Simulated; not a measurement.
# S4Sn2, r2SCAN: a self-consistent calculation at fixed positions

Program: an electronic-structure code (development build), plane waves with its own PAW datasets. The cell is a known structure type with other elements put in, then strained and with its atoms displaced. It was generated, and needn't be a real material.

## Input

Lengths are in Å, energies in eV and positions fractional. Keys for the starting density, mixing and convergence are left out.

```yaml
crystal:
  lattice:
    - [0.095742, 5.84504, -0.161291]
    - [5.728821, 0.095742, -0.041912]
    - [2.946039, 3.100302, -4.673892]
  atoms:
    - { symbol: S, position: [0.357423, 0.421537, 0.745176] }
    - { symbol: S, position: [0.566496, 0.082693, 0.28467] }
    - { symbol: S, position: [0.879177, 0.806751, 0.748506] }
    - { symbol: S, position: [0.187431, 0.614933, 0.269702] }
    - { symbol: Sn, position: [0.99198, 0.997987, 0.009682] }
    - { symbol: Sn, position: [0.247432, 0.761563, 0.49181] }
kpoints:
  mp_grid: { grid: [4, 4, 4], shift: [0.0, 0.5, 0.5] }
magnetization:
  spin_polarized: false
scf:
  occupations: { method: fermi_dirac, width: 0.1237 }
  lower_state_search: "off"
hamiltonian:
  pseudopotentials: { kind: paw }
  xc: r2scan
basis:
  ecutwfc: 500
```

## Result

- Free energy: -15697.6108 eV per cell, -2616.2685 eV per atom (its zero depends on the PAW datasets)
- Energy extrapolated to zero smearing: -15697.6100 eV per cell
- Valence electrons: 52
- k-points at the start of the run: 32
- Spin: not polarised

Electrons near each atom are the smooth valence density's integral over a sphere (radii in Å: S 1.32, Sn 1.40). The spheres may overlap, only waves up to 11 Å⁻¹ are summed, and the values aren't ionic charges.

| Atom | Electrons |
|---|---|
| S 1 | 5.50 |
| S 2 | 5.79 |
| S 3 | 5.62 |
| S 4 | 5.49 |
| Sn 5 | 12.13 |
| Sn 6 | 13.70 |

Long-wave Fourier components of the smooth valence density, as the integral over the cell of the density times exp(-iG·r), in electrons:

| h k l | d, Å | Re | Im |
|---|---|---|---|
| 1 0 1 | 5.047 | 8.97 | 13.8 |
| 0 1 1 | 4.881 | 8.94 | -14.0 |
| 0 1 0 | 4.823 | 9.67 | 13.7 |
| 1 0 0 | 4.798 | 9.00 | -12.9 |
| 0 0 1 | 4.567 | -1.71 | -1.01 |
| 1 1 1 | 4.155 | -0.54 | -1.06 |
| 1 -1 0 | 4.022 | -0.45 | 0.61 |
| 1 1 2 | 3.152 | 16.7 | -10.9 |
| 1 -1 1 | 3.063 | 18.3 | 11.0 |
| 1 1 0 | 3.001 | 14.9 | 9.80 |
| 1 -1 -1 | 2.976 | 15.8 | -8.69 |
| 2 0 1 | 2.918 | 7.08 | 1.18 |
| 0 2 1 | 2.863 | 7.17 | -2.35 |
| 1 0 2 | 2.763 | 9.25 | -7.17 |

This state isn't known to be the ground state.
